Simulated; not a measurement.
# H4Y4C2, r2SCAN +U: a self-consistent calculation at fixed positions

Program: an electronic-structure code (development build), plane waves with its own PAW datasets. The cell is strained, with displaced atoms. It was generated, and needn't be a real material.

## Input

Lengths are in Å, energies in eV and positions fractional. Keys for the starting density, mixing and convergence are left out.

```yaml
crystal:
  lattice:
    - [5.68294, 2.99361, -0.022723]
    - [-1.944576, 3.080668, -0.044169]
    - [0.017592, -0.073516, 6.046148]
  atoms:
    - { symbol: H, position: [0.160108, 0.524589, 0.60005] }
    - { symbol: H, position: [0.64426, 0.990482, 0.583405] }
    - { symbol: H, position: [0.324138, 0.019486, 0.40536] }
    - { symbol: H, position: [0.846957, 0.528816, 0.395714] }
    - { symbol: "Y", position: [0.162943, 0.531678, 0.230279] }
    - { symbol: "Y", position: [0.665248, 0.034676, 0.236171] }
    - { symbol: "Y", position: [0.312747, 0.982367, 0.773535] }
    - { symbol: "Y", position: [0.835225, 0.507677, 0.771412] }
    - { symbol: C, position: [0.997936, 0.011162, 0.995784] }
    - { symbol: C, position: [0.501143, 0.528573, 0.995825] }
kpoints:
  mp_grid: { grid: [3, 5, 3], shift: [0.0, 0.0, 0.0] }
magnetization:
  spin_polarized: false
scf:
  occupations: { method: fermi_dirac, width: 0.01 }
  lower_state_search: "off"
hamiltonian:
  pseudopotentials: { kind: paw }
  xc: r2scan
  hubbard:
    projectors: all-electron-ortho-atomic
    sites: [{ species: "Y", l: d, u_eff: 4.56 }]
basis:
  ecutwfc: 500
```

## Result

- Free energy: -15999.3120 eV per cell, -1599.9312 eV per atom (its zero depends on the PAW datasets)
- Energy extrapolated to zero smearing: -15999.3120 eV per cell
- Valence electrons: 56
- k-points at the start of the run: 23
- Spin: not polarised

Electrons near each atom are the smooth valence density's integral over a sphere (radii in Å: H 0.66, Y 1.40, C 1.06). The spheres may overlap, only waves up to 11 Å⁻¹ are summed, and the values aren't ionic charges.

| Atom | Electrons |
|---|---|
| H 1 | 0.74 |
| H 2 | 0.72 |
| H 3 | 0.72 |
| H 4 | 0.73 |
| Y 5 | 8.82 |
| Y 6 | 8.82 |
| Y 7 | 8.86 |
| Y 8 | 8.83 |
| C 9 | 3.81 |
| C 10 | 3.73 |

Eigenvalues of the Hubbard occupation matrices (for one spin):

- Y 5 4d: 0.09 0.09 0.15 0.23 0.26
- Y 6 4d: 0.09 0.09 0.18 0.21 0.25
- Y 7 4d: 0.10 0.10 0.16 0.22 0.26
- Y 8 4d: 0.10 0.10 0.15 0.22 0.25

Long-wave Fourier components of the smooth valence density, as its integral over the cell times exp(-iG·r), in electrons:

| h k l | d, Å | Re | Im |
|---|---|---|---|
| 1 0 0 | 6.403 | 1.25 | -0.56 |
| 0 0 1 | 6.045 | 8.94 | 0.06 |
| 1 0 -1 | 4.414 | -0.37 | -0.99 |
| 1 0 1 | 4.377 | 0.88 | 0.54 |
| 0 1 0 | 3.631 | 0.03 | 1.48 |
| 1 -1 0 | 3.270 | -9.40 | -1.20 |
| 2 0 0 | 3.202 | -7.81 | -1.11 |
| 0 1 -1 | 3.147 | 0.89 | 0.33 |
| 0 1 1 | 3.079 | -1.18 | 0.21 |
| 1 1 0 | 3.058 | -4.69 | -0.02 |
| 0 0 2 | 3.022 | -14.1 | 1.06 |
| 1 -1 1 | 2.898 | 19.5 | 2.34 |
| 1 -1 -1 | 2.855 | -9.39 | -1.66 |
| 2 0 -1 | 2.839 | 19.4 | 1.21 |

This state isn't known to be the ground state.
